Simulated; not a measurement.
# AuLu, a composed functional: a self-consistent calculation at fixed positions

Program: an electronic-structure code (development build), plane waves with its own PAW datasets. The cell is a known structure type with other elements put in, at an estimated volume. It was generated, and needn't be a real material.

## Input

Lengths are in Å, energies in eV and positions fractional. Keys for the starting density, mixing and convergence are left out.

```yaml
crystal:
  lattice:
    - [3.499884, 0.0, 0.0]
    - [0.0, 3.499884, 0.0]
    - [0.0, 0.0, 3.499884]
  atoms:
    - { symbol: Au, position: [0.5, 0.5, 0.5] }
    - { symbol: Lu, position: [0.0, 0.0, 0.0] }
kpoints:
  mp_grid: { grid: [5, 5, 5], shift: [0.0, 0.0, 0.0] }
magnetization:
  spin_polarized: false
scf:
  occupations: { method: fermi_dirac }
  lower_state_search: "off"
hamiltonian:
  pseudopotentials: { kind: paw }
  xc: { exchange: pbe, correlation: pbe }
basis:
  ecutwfc: 420
```

## Result

- Free energy: -27883.5217 eV per cell, -13941.7608 eV per atom (its zero depends on the PAW datasets)
- Energy extrapolated to zero smearing: -27883.5075 eV per cell
- Valence electrons: 44
- k-points at the start of the run: 10
- Spin: not polarised

Electrons near each atom are the smooth valence density's integral over a sphere (radii in Å: Au 1.40, Lu 1.40). The spheres may overlap, only waves up to 11 Å⁻¹ are summed, and the values aren't ionic charges.

| Atom | Electrons |
|---|---|
| Au 1 | 17.92 |
| Lu 2 | 22.85 |

Long-wave Fourier components of the smooth valence density, as its integral over the cell times exp(-iG·r), in electrons:

| h k l | d, Å | Re | Im |
|---|---|---|---|
| 0 0 1 | 3.500 | 5.36 | 0.00 |
| 0 1 0 | 3.500 | 5.36 | 0.00 |
| 1 0 0 | 3.500 | 5.36 | 0.00 |
| 0 1 1 | 2.475 | 24.6 | 0.00 |
| 0 1 -1 | 2.475 | 24.6 | 0.00 |
| 1 0 1 | 2.475 | 24.6 | 0.00 |
| 1 0 -1 | 2.475 | 24.6 | 0.00 |
| 1 1 0 | 2.475 | 24.6 | 0.00 |
| 1 -1 0 | 2.475 | 24.6 | 0.00 |
| 1 1 1 | 2.021 | 5.69 | 0.00 |
| 1 1 -1 | 2.021 | 5.69 | 0.00 |
| 1 -1 1 | 2.021 | 5.69 | 0.00 |
| 1 -1 -1 | 2.021 | 5.69 | 0.00 |
| 0 0 2 | 1.750 | 16.2 | 0.00 |

This state isn't known to be the ground state.
